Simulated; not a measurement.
# I6Cs2Rh, a composed functional: a self-consistent calculation at fixed positions

Program: an electronic-structure code (development build), plane waves with its own PAW datasets. The cell is a known structure type with other elements put in, then strained and with its atoms displaced. It was generated, and needn't be a real material.

## Input

Lengths are in Å, energies in eV and positions fractional. Keys for the starting density, mixing and convergence are left out.

```yaml
crystal:
  lattice:
    - [0.00704, 5.816592, 5.621021]
    - [5.763055, -0.051863, 5.679924]
    - [5.690037, 5.802477, 0.021155]
  atoms:
    - { symbol: I, position: [0.741575, 0.226176, 0.218068] }
    - { symbol: I, position: [0.242942, 0.762799, 0.254889] }
    - { symbol: I, position: [0.23285, 0.774502, 0.740245] }
    - { symbol: I, position: [0.764714, 0.261467, 0.763039] }
    - { symbol: I, position: [0.218411, 0.221947, 0.788138] }
    - { symbol: I, position: [0.745383, 0.752907, 0.249223] }
    - { symbol: Cs, position: [0.24434, 0.229062, 0.268054] }
    - { symbol: Cs, position: [0.779302, 0.769677, 0.731988] }
    - { symbol: Rh, position: [0.984448, 0.048748, 0.985702] }
kpoints:
  mp_grid: { grid: [2, 2, 2], shift: [0, 0, 0] }
magnetization:
  spin_polarized: false
scf:
  occupations: { method: fermi_dirac }
hamiltonian:
  pseudopotentials: { kind: paw }
  xc: { exchange: pbe, correlation: pbe, exx: { coeff: 0.253 } }
basis:
  ecutwfc: 420
```

## Result

The hybrid ran on the mesh above. Its free energy and density were then corrected to a 3×3×3 mesh, by adding the change that a PBE run showed between the two meshes.

- Free energy: -62860.1061 eV per cell, -6984.4562 eV per atom (its zero depends on the PAW datasets)
- Valence electrons: 137
- k-points at the start of the run: 8
- Spin: not polarised

Electrons near each atom are the smooth valence density's integral over a sphere (radii in Å: I 1.40, Cs 1.40, Rh 1.40). The spheres may overlap, only waves up to 11 Å⁻¹ are summed, and the values aren't ionic charges.

| Atom | Electrons |
|---|---|
| I 1 | 15.21 |
| I 2 | 15.06 |
| I 3 | 15.05 |
| I 4 | 15.12 |
| I 5 | 15.25 |
| I 6 | 15.03 |
| Cs 7 | 6.69 |
| Cs 8 | 6.68 |
| Rh 9 | 16.47 |

Long-wave Fourier components of the smooth valence density, as its integral over the cell times exp(-iG·r), in electrons:

| h k l | d, Å | Re | Im |
|---|---|---|---|
| 0 1 0 | 6.689 | 23.9 | -4.15 |
| 1 1 1 | 6.610 | 23.6 | -0.66 |
| 1 0 0 | 6.596 | 22.1 | 1.61 |
| 0 0 1 | 6.576 | 20.1 | 1.11 |
| 1 0 1 | 5.835 | 30.2 | 12.1 |
| 0 1 1 | 5.722 | 31.2 | -11.8 |
| 1 1 0 | 5.639 | 31.4 | -8.28 |
| 1 -1 0 | 4.109 | -3.27 | 1.92 |
| 0 1 -1 | 4.068 | -3.30 | -12.6 |
| 1 1 2 | 4.063 | 0.02 | -4.88 |
| 1 2 1 | 4.045 | -2.47 | -20.3 |
| 2 1 1 | 4.042 | -3.16 | 5.19 |
| 1 0 -1 | 3.989 | -1.81 | -4.09 |
| 1 -1 1 | 3.523 | 12.7 | 6.03 |

This state isn't known to be the ground state.
